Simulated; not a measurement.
# Ge2Fe2Dy, r2SCAN: a self-consistent calculation at fixed positions

Program: an electronic-structure code (development build), plane waves with its own PAW datasets. The cell is strained, with displaced atoms. It was generated, and needn't be a real material.

## Input

Lengths are in Å, energies in eV and positions fractional. Keys for the starting density, mixing and convergence are left out.

```yaml
crystal:
  lattice:
    - [0.075212, 4.040752, -0.06627]
    - [3.910544, 0.075212, 0.020517]
    - [1.96579, 2.14548, -5.085027]
  atoms:
    - { symbol: Ge, position: [0.395304, 0.377437, 0.174962] }
    - { symbol: Ge, position: [0.593115, 0.655836, 0.709532] }
    - { symbol: Fe, position: [0.804979, 0.219704, 0.477731] }
    - { symbol: Fe, position: [0.259447, 0.782957, 0.515453] }
    - { symbol: Dy, position: [0.936272, 0.018787, 0.069902] }
kpoints:
  mp_grid: { grid: [5, 5, 4], shift: [0.0, 0.0, 0.5] }
magnetization:
  spin_polarized: false
scf:
  occupations: { method: fermi_dirac }
  lower_state_search: standard
hamiltonian:
  pseudopotentials: { kind: paw }
  xc: r2scan
basis:
  ecutwfc: 500
```

## Result

- Free energy: -28189.3446 eV per cell, -5637.8689 eV per atom (its zero depends on the PAW datasets)
- Energy extrapolated to zero smearing: -28189.1569 eV per cell
- Valence electrons: 80
- k-points at the start of the run: 50
- Spin: not polarised

Electrons near each atom are the smooth valence density's integral over a sphere (radii in Å: Ge 1.40, Fe 1.40, Dy 1.40). The spheres may overlap, only waves up to 11 Å⁻¹ are summed, and the values aren't ionic charges.

| Atom | Electrons |
|---|---|
| Ge 1 | 13.47 |
| Ge 2 | 13.83 |
| Fe 3 | 16.09 |
| Fe 4 | 16.12 |
| Dy 5 | 18.05 |

Long-wave Fourier components of the smooth valence density, as its integral over the cell times exp(-iG·r), in electrons:

| h k l | d, Å | Re | Im |
|---|---|---|---|
| 0 0 1 | 5.060 | -10.7 | -6.74 |
| 1 0 1 | 3.794 | 0.60 | -6.09 |
| 1 0 0 | 3.706 | -0.71 | 4.27 |
| 0 1 0 | 3.660 | 5.57 | -0.34 |
| 0 1 1 | 3.632 | -13.1 | -12.3 |
| 1 1 1 | 2.863 | 8.47 | 7.76 |
| 1 -1 0 | 2.756 | 7.76 | 12.4 |
| 1 0 2 | 2.633 | 16.8 | 3.39 |
| 0 1 -1 | 2.568 | 19.8 | -1.97 |
| 1 0 -1 | 2.546 | 10.3 | 6.70 |
| 0 1 2 | 2.539 | 21.2 | -4.25 |
| 0 0 2 | 2.530 | 14.1 | -19.0 |
| 1 1 2 | 2.509 | 30.3 | -7.91 |
| 1 1 0 | 2.475 | 31.3 | -1.34 |

This state isn't known to be the ground state.
